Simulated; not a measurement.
# N12Ca12B4, LDA: a self-consistent calculation at fixed positions

Program: an electronic-structure code (development build), plane waves with its own PAW datasets. The cell is strained, with displaced atoms. It was generated, and needn't be a real material.

## Input

Lengths are in Å, energies in eV and positions fractional. Keys for the starting density, mixing and convergence are left out.

```yaml
crystal:
  lattice:
    - [6.781497, -0.357157, -0.029579]
    - [-0.357157, 7.020965, 0.113374]
    - [-0.034224, 0.131178, 7.859831]
  atoms:
    - { symbol: "N", position: [0.01609, 0.008312, 0.336637] }
    - { symbol: "N", position: [0.998685, 0.506728, 0.31575] }
    - { symbol: "N", position: [0.508711, 0.023352, 0.346265] }
    - { symbol: "N", position: [0.478399, 0.507172, 0.315028] }
    - { symbol: "N", position: [0.010859, 0.004587, 0.679094] }
    - { symbol: "N", position: [0.005192, 0.494883, 0.690774] }
    - { symbol: "N", position: [0.521734, 0.000171, 0.663462] }
    - { symbol: "N", position: [0.491507, 0.506268, 0.663618] }
    - { symbol: Ca, position: [0.271794, 0.263711, 0.290832] }
    - { symbol: Ca, position: [0.236876, 0.746048, 0.265065] }
    - { symbol: Ca, position: [0.742511, 0.26119, 0.28242] }
    - { symbol: Ca, position: [0.749105, 0.763071, 0.261798] }
    - { symbol: Ca, position: [0.254844, 0.246352, 0.718545] }
    - { symbol: Ca, position: [0.270513, 0.760516, 0.706429] }
    - { symbol: Ca, position: [0.741942, 0.262793, 0.712809] }
    - { symbol: Ca, position: [0.741473, 0.747721, 0.723241] }
    - { symbol: "N", position: [0.263382, 0.25354, 0.005547] }
    - { symbol: "N", position: [0.243051, 0.765402, 0.99731] }
    - { symbol: "N", position: [0.744146, 0.256818, 0.019767] }
    - { symbol: "N", position: [0.730989, 0.755113, 0.987228] }
    - { symbol: Ca, position: [0.002884, 0.004173, 0.992863] }
    - { symbol: Ca, position: [0.020308, 0.505517, 0.999566] }
    - { symbol: Ca, position: [0.492968, 0.97849, 0.983038] }
    - { symbol: Ca, position: [0.484763, 0.49748, 0.983326] }
    - { symbol: B, position: [0.99187, 0.018488, 0.498704] }
    - { symbol: B, position: [0.00968, 0.49661, 0.476954] }
    - { symbol: B, position: [0.503855, 0.984501, 0.500805] }
    - { symbol: B, position: [0.531848, 0.486723, 0.490252] }
kpoints:
  mp_grid: { grid: [3, 3, 3], shift: [0.5, 0.0, 0.5] }
magnetization:
  spin_polarized: false
scf:
  occupations: { method: gaussian, width: 0.1036 }
  lower_state_search: "off"
hamiltonian:
  pseudopotentials: { kind: paw }
  xc: lda
basis:
  ecutwfc: 420
```

## Result

- Free energy: -26384.8006 eV per cell, -942.3143 eV per atom (its zero depends on the PAW datasets)
- Energy extrapolated to zero smearing: -26384.7908 eV per cell
- Valence electrons: 192
- k-points at the start of the run: 14
- Spin: not polarised

Electrons near each atom are the smooth valence density's integral over a sphere (radii in Å: N 1.02, Ca 1.40, B 1.15). The spheres may overlap, only waves up to 11 Å⁻¹ are summed, and the values aren't ionic charges.

| Atom | Electrons |
|---|---|
| N 1 | 5.14 |
| N 2 | 5.22 |
| N 3 | 5.24 |
| N 4 | 5.04 |
| N 5 | 5.01 |
| N 6 | 4.77 |
| N 7 | 5.23 |
| N 8 | 5.05 |
| Ca 9 | 8.92 |
| Ca 10 | 8.92 |
| Ca 11 | 9.00 |
| Ca 12 | 8.78 |
| Ca 13 | 8.84 |
| Ca 14 | 8.79 |
| Ca 15 | 8.77 |
| Ca 16 | 8.94 |
| N 17 | 4.82 |
| N 18 | 4.89 |
| N 19 | 4.75 |
| N 20 | 4.86 |
| Ca 21 | 8.73 |
| Ca 22 | 8.79 |
| Ca 23 | 8.86 |
| Ca 24 | 8.87 |
| B 25 | 4.36 |
| B 26 | 3.89 |
| B 27 | 5.08 |
| B 28 | 3.97 |

Long-wave Fourier components of the smooth valence density, as the integral over the cell of the density times exp(-iG·r), in electrons:

| h k l | d, Å | Re | Im |
|---|---|---|---|
| 0 0 1 | 7.857 | 14.0 | 1.35 |
| 0 1 0 | 6.990 | -0.65 | 0.09 |
| 1 0 0 | 6.755 | -4.09 | -2.66 |
| 0 1 1 | 5.308 | -2.50 | 6.00 |
| 0 1 -1 | 5.141 | 0.07 | 1.66 |
| 1 0 -1 | 5.138 | 1.54 | 0.81 |
| 1 -1 0 | 5.128 | 0.02 | 1.09 |
| 1 0 1 | 5.106 | 0.81 | -3.59 |
| 1 1 0 | 4.625 | 0.24 | 1.49 |
| 1 -1 -1 | 4.351 | 2.48 | -0.11 |
| 1 -1 1 | 4.240 | -0.74 | 2.46 |
| 1 1 1 | 4.016 | 4.38 | -1.12 |
| 1 1 -1 | 3.956 | -5.70 | 1.20 |
| 0 0 2 | 3.928 | -18.2 | 0.78 |

This state isn't known to be the ground state.
